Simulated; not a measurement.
# S8Cu4Cd2Ge2, r2SCAN: a self-consistent calculation at fixed positions

Program: an electronic-structure code (development build), plane waves with its own PAW datasets. The cell is a slab in vacuum. It was generated, and needn't be a real material.

## Input

Lengths are in Å, energies in eV and positions fractional. Keys for the starting density, mixing and convergence are left out.

```yaml
crystal:
  lattice:
    - [6.128086, 0.0, 0.0]
    - [0.310583, -7.635172, 0.0]
    - [0.0, 0.0, 21.89662783]
  atoms:
    - { symbol: S, position: [0.674337, 0.189551, 0.59886459] }
    - { symbol: S, position: [0.138369, 0.280666, 0.38818763] }
    - { symbol: S, position: [0.656196, 0.760529, 0.61181237] }
    - { symbol: S, position: [0.123384, 0.71354, 0.391185] }
    - { symbol: S, position: [0.233974, 0.958602, 0.54977067] }
    - { symbol: S, position: [0.637525, 0.508533, 0.43421046] }
    - { symbol: Cu, position: [0.016171, 0.253517, 0.60331314] }
    - { symbol: Cu, position: [0.49856, 0.232302, 0.39775526] }
    - { symbol: Cu, position: [0.015801, 0.697223, 0.58721168] }
    - { symbol: Cu, position: [0.5218, 0.752669, 0.39317349] }
    - { symbol: S, position: [0.603496, 0.993137, 0.45023644] }
    - { symbol: S, position: [0.120684, 0.481737, 0.5459136] }
    - { symbol: Cd, position: [0.019041, 0.00903, 0.45644967] }
    - { symbol: Cd, position: [0.533631, 0.516806, 0.54168441] }
    - { symbol: Ge, position: [0.575215, 0.985427, 0.54605747] }
    - { symbol: Ge, position: [0.01839, 0.508593, 0.44767157] }
kpoints:
  mp_grid: { grid: [3, 3, 1], shift: [0.5, 0.0, 0.0] }
magnetization:
  spin_polarized: false
scf:
  occupations: { method: fermi_dirac, width: 0.0184 }
  lower_state_search: "off"
hamiltonian:
  pseudopotentials: { kind: paw }
  xc: r2scan
efield:
  axis: 3
  dipole_correction: true
  amplitude: 0.021
basis:
  ecutwfc: 500
```

## Result

- Free energy: -58916.2771 eV per cell, -3682.2673 eV per atom (its zero depends on the PAW datasets)
- Energy extrapolated to zero smearing: -58916.2771 eV per cell
- Valence electrons: 192
- k-points at the start of the run: 5
- Spin: not polarised

Electrons near each atom are the smooth valence density's integral over a sphere (radii in Å: S 1.32, Cu 1.40, Cd 1.40, Ge 1.40). The spheres may overlap, only waves up to 11 Å⁻¹ are summed, and the values aren't ionic charges.

| Atom | Electrons |
|---|---|
| S 1 | 5.57 |
| S 2 | 5.37 |
| S 3 | 5.35 |
| S 4 | 5.42 |
| S 5 | 5.52 |
| S 6 | 5.49 |
| Cu 7 | 18.46 |
| Cu 8 | 18.56 |
| Cu 9 | 18.83 |
| Cu 10 | 18.55 |
| S 11 | 5.63 |
| S 12 | 5.79 |
| Cd 13 | 18.70 |
| Cd 14 | 18.71 |
| Ge 15 | 13.80 |
| Ge 16 | 13.32 |

Long-wave Fourier components of the smooth valence density, as its integral over the cell times exp(-iG·r), in electrons:

| h k l | d, Å | Re | Im |
|---|---|---|---|
| 0 0 1 | 21.897 | -166 | -3.55 |
| 0 0 2 | 10.948 | 100 | 4.03 |
| 0 1 0 | 7.635 | -3.96 | 3.51 |
| 0 0 3 | 7.299 | -21.0 | -0.40 |
| 0 1 1 | 7.210 | 3.96 | -6.95 |
| 0 1 -1 | 7.210 | 2.32 | -0.74 |
| 0 1 2 | 6.263 | -1.07 | 10.9 |
| 0 1 -2 | 6.263 | -0.92 | -1.72 |
| 1 0 0 | 6.123 | 0.26 | 4.19 |
| 1 0 1 | 5.897 | -6.17 | 16.8 |
| 1 0 -1 | 5.897 | 4.30 | -24.6 |
| 0 0 4 | 5.474 | -42.9 | -5.67 |
| 1 0 2 | 5.344 | 9.67 | -26.9 |
| 1 0 -2 | 5.344 | -4.86 | 32.9 |

This state isn't known to be the ground state.
